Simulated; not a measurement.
# Th2H4, PBE: a self-consistent calculation at fixed positions

Program: an electronic-structure code (development build), plane waves with its own PAW datasets. The cell is strained, with displaced atoms. It was generated, and needn't be a real material.

## Input

Lengths are in Å, energies in eV and positions fractional. Keys for the starting density, mixing and convergence are left out.

```yaml
crystal:
  lattice:
    - [0.119052, 4.135789, 5.167658]
    - [2.113599, -2.022147, 2.59506]
    - [1.892796, 1.971271, -2.456551]
  atoms:
    - { symbol: Th, position: [0.988188, 0.995818, 0.983464] }
    - { symbol: Th, position: [0.492552, 0.48714, 0.507804] }
    - { symbol: H, position: [0.362655, 0.83324, 0.096499] }
    - { symbol: H, position: [0.866447, 0.41457, 0.684563] }
    - { symbol: H, position: [0.137798, 0.589202, 0.363001] }
    - { symbol: H, position: [0.612065, 0.119204, 0.856464] }
kpoints:
  mp_grid: { grid: [3, 5, 6], shift: [0.0, 0.0, 0.0] }
magnetization:
  spin_polarized: false
scf:
  occupations: { method: gaussian, width: 0.0565 }
  lower_state_search: "off"
hamiltonian:
  pseudopotentials: { kind: paw }
  xc: pbe
basis:
  ecutwfc: 420
```

## Result

- Free energy: -26533.4907 eV per cell, -4422.2484 eV per atom (its zero depends on the PAW datasets)
- Energy extrapolated to zero smearing: -26533.4897 eV per cell
- Valence electrons: 28
- k-points at the start of the run: 46
- Spin: not polarised

Electrons near each atom are the smooth valence density's integral over a sphere (radii in Å: Th 1.40, H 0.66). The spheres may overlap, only waves up to 11 Å⁻¹ are summed, and the values aren't ionic charges.

| Atom | Electrons |
|---|---|
| Th 1 | 8.51 |
| Th 2 | 8.54 |
| H 3 | 0.69 |
| H 4 | 0.69 |
| H 5 | 0.68 |
| H 6 | 0.70 |

Long-wave Fourier components of the smooth valence density, as its integral over the cell times exp(-iG·r), in electrons:

| h k l | d, Å | Re | Im |
|---|---|---|---|
| 1 0 0 | 6.448 | -0.11 | 0.12 |
| 0 1 0 | 3.470 | -0.38 | -0.09 |
| 0 0 1 | 3.279 | 0.28 | 0.99 |
| 1 1 0 | 3.256 | 8.63 | 1.05 |
| 2 0 0 | 3.224 | 8.33 | 1.05 |
| 0 1 -1 | 3.132 | 7.91 | 0.21 |
| 1 1 -1 | 3.103 | 0.08 | -0.79 |
| 1 0 -1 | 3.047 | 7.93 | 0.31 |
| 1 -1 0 | 2.888 | 4.36 | 0.15 |
| 1 0 1 | 2.812 | 3.96 | 0.50 |
| 1 -1 1 | 2.599 | 0.12 | 0.38 |
| 2 1 0 | 2.551 | -0.17 | -0.35 |
| 2 1 -1 | 2.550 | 2.72 | 0.43 |
| 2 0 -1 | 2.422 | 0.30 | -0.07 |

This state isn't known to be the ground state.
